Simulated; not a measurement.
# Na2As4Pt2K4, PBE: a self-consistent calculation at fixed positions

Program: an electronic-structure code (development build), plane waves with its own PAW datasets. The cell is disordered. It was generated, and needn't be a real material.

## Input

Lengths are in Å, energies in eV and positions fractional. Keys for the starting density, mixing and convergence are left out.

```yaml
crystal:
  lattice:
    - [6.248348, 0.824352, -0.442565]
    - [-1.655564, 8.057299, -1.24569]
    - [-0.068057, 1.464149, 6.65611]
  atoms:
    - { symbol: Na, position: [0.46103, 0.671864, 0.236932] }
    - { symbol: Na, position: [0.2347, 0.581746, 0.827863] }
    - { symbol: As, position: [0.869673, 0.969138, 0.367988] }
    - { symbol: As, position: [0.941299, 0.812658, 0.061662] }
    - { symbol: As, position: [0.779816, 0.567942, 0.874133] }
    - { symbol: As, position: [0.102609, 0.929529, 0.697707] }
    - { symbol: Pt, position: [0.31228, 0.993094, 0.086688] }
    - { symbol: Pt, position: [0.481279, 0.310823, 0.015363] }
    - { symbol: K, position: [0.593827, 0.896446, 0.734264] }
    - { symbol: K, position: [0.906128, 0.499692, 0.430251] }
    - { symbol: K, position: [0.950418, 0.223332, 0.905608] }
    - { symbol: K, position: [0.327796, 0.219315, 0.455405] }
kpoints:
  mp_grid: { grid: [3, 2, 3], shift: [0.5, 0.5, 0.5] }
magnetization:
  spin_polarized: false
scf:
  occupations: { method: fermi_dirac }
  lower_state_search: "off"
hamiltonian:
  pseudopotentials: { kind: paw }
  xc: pbe
basis:
  ecutwfc: 420
```

## Result

- Free energy: -53594.7151 eV per cell, -4466.2263 eV per atom (its zero depends on the PAW datasets)
- Energy extrapolated to zero smearing: -53594.6296 eV per cell
- Valence electrons: 150
- k-points at the start of the run: 9
- Spin: not polarised

Electrons near each atom are the smooth valence density's integral over a sphere (radii in Å: Na 1.40, As 1.40, Pt 1.40, K 1.40). The spheres may overlap, only waves up to 11 Å⁻¹ are summed, and the values aren't ionic charges.

| Atom | Electrons |
|---|---|
| Na 1 | 8.21 |
| Na 2 | 8.29 |
| As 3 | 13.82 |
| As 4 | 13.92 |
| As 5 | 13.91 |
| As 6 | 13.88 |
| Pt 7 | 16.76 |
| Pt 8 | 16.74 |
| K 9 | 7.93 |
| K 10 | 7.82 |
| K 11 | 7.90 |
| K 12 | 7.86 |

Long-wave Fourier components of the smooth valence density, as its integral over the cell times exp(-iG·r), in electrons:

| h k l | d, Å | Re | Im |
|---|---|---|---|
| 0 1 0 | 8.289 | 19.8 | 13.4 |
| 0 0 1 | 6.794 | 34.9 | 3.20 |
| 1 0 0 | 6.300 | 9.59 | -2.73 |
| 0 1 1 | 5.419 | -9.71 | -9.00 |
| 1 -1 0 | 5.159 | 23.1 | -33.6 |
| 0 1 -1 | 5.104 | -4.35 | 9.94 |
| 1 1 0 | 4.883 | 3.24 | 3.77 |
| 1 0 -1 | 4.731 | -11.8 | -13.6 |
| 1 0 1 | 4.516 | -12.3 | 5.04 |
| 1 -1 -1 | 4.268 | -1.78 | -17.5 |
| 0 2 0 | 4.144 | 17.7 | 13.1 |
| 1 -1 1 | 3.966 | 2.79 | -31.9 |
| 1 1 -1 | 3.966 | -4.54 | -0.51 |
| 1 1 1 | 3.965 | 9.02 | 0.09 |

This state isn't known to be the ground state.
